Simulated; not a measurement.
# Li2P2H4O4, RPBE: a self-consistent calculation at fixed positions

Program: an electronic-structure code (development build), plane waves with its own PAW datasets. The cell is disordered. It was generated, and needn't be a real material.

## Input

Lengths are in Å, energies in eV and positions fractional. Keys for the starting density, mixing and convergence are left out.

```yaml
crystal:
  lattice:
    - [5.608723, -0.668054, 0.383437]
    - [1.124296, 5.143834, -0.306769]
    - [0.773079, -0.572524, 5.722294]
  atoms:
    - { symbol: Li, position: [0.286268, 0.547249, 0.619872] }
    - { symbol: Li, position: [0.78823, 0.223952, 0.317616] }
    - { symbol: P, position: [0.587578, 0.725466, 0.183466] }
    - { symbol: P, position: [0.325541, 0.228437, 0.135873] }
    - { symbol: H, position: [0.022429, 0.211035, 0.658877] }
    - { symbol: H, position: [0.985108, 0.842501, 0.916035] }
    - { symbol: H, position: [0.93081, 0.707335, 0.447714] }
    - { symbol: H, position: [0.979579, 0.526449, 0.071849] }
    - { symbol: O, position: [0.140313, 0.810715, 0.177835] }
    - { symbol: O, position: [0.681863, 0.219052, 0.791497] }
    - { symbol: O, position: [0.324865, 0.05507, 0.707882] }
    - { symbol: O, position: [0.641077, 0.803919, 0.753371] }
kpoints:
  mp_grid: { grid: [4, 4, 3], shift: [0.0, 0.5, 0.5] }
magnetization:
  spin_polarized: false
scf:
  occupations: { method: fermi_dirac, width: 0.1429 }
  lower_state_search: "off"
hamiltonian:
  pseudopotentials: { kind: paw }
  xc: rpbe
basis:
  ecutwfc: 420
```

## Result

- Free energy: -4249.1133 eV per cell, -354.0928 eV per atom (its zero depends on the PAW datasets)
- Energy extrapolated to zero smearing: -4248.9195 eV per cell
- Valence electrons: 44
- k-points at the start of the run: 24
- Spin: not polarised

Electrons near each atom are the smooth valence density's integral over a sphere (radii in Å: Li 1.40, P 1.39, H 0.66, O 0.95). The spheres may overlap, only waves up to 11 Å⁻¹ are summed, and the values aren't ionic charges.

| Atom | Electrons |
|---|---|
| Li 1 | 2.25 |
| Li 2 | 2.28 |
| P 3 | 3.75 |
| P 4 | 3.70 |
| H 5 | 0.43 |
| H 6 | 0.39 |
| H 7 | 0.41 |
| H 8 | 0.46 |
| O 9 | 5.28 |
| O 10 | 5.22 |
| O 11 | 5.23 |
| O 12 | 5.19 |

Long-wave Fourier components of the smooth valence density, as its integral over the cell times exp(-iG·r), in electrons:

| h k l | d, Å | Re | Im |
|---|---|---|---|
| 0 0 1 | 5.610 | 3.89 | 5.25 |
| 1 0 0 | 5.493 | -6.13 | -0.72 |
| 0 1 0 | 5.194 | 7.80 | 2.17 |
| 1 0 1 | 4.457 | -4.83 | -7.39 |
| 0 1 -1 | 4.129 | -3.83 | -3.38 |
| 1 1 0 | 4.027 | -0.71 | -0.25 |
| 1 -1 0 | 3.563 | -3.57 | -3.72 |
| 0 1 1 | 3.557 | 5.24 | 5.83 |
| 1 0 -1 | 3.547 | 4.76 | 8.07 |
| 1 -1 1 | 3.414 | -2.72 | -3.69 |
| 1 1 1 | 3.351 | 2.18 | -5.18 |
| 1 1 -1 | 3.197 | -0.58 | 7.21 |
| 0 0 2 | 2.805 | -15.4 | -6.17 |
| 1 0 2 | 2.762 | -4.66 | -2.61 |

This state isn't known to be the ground state.
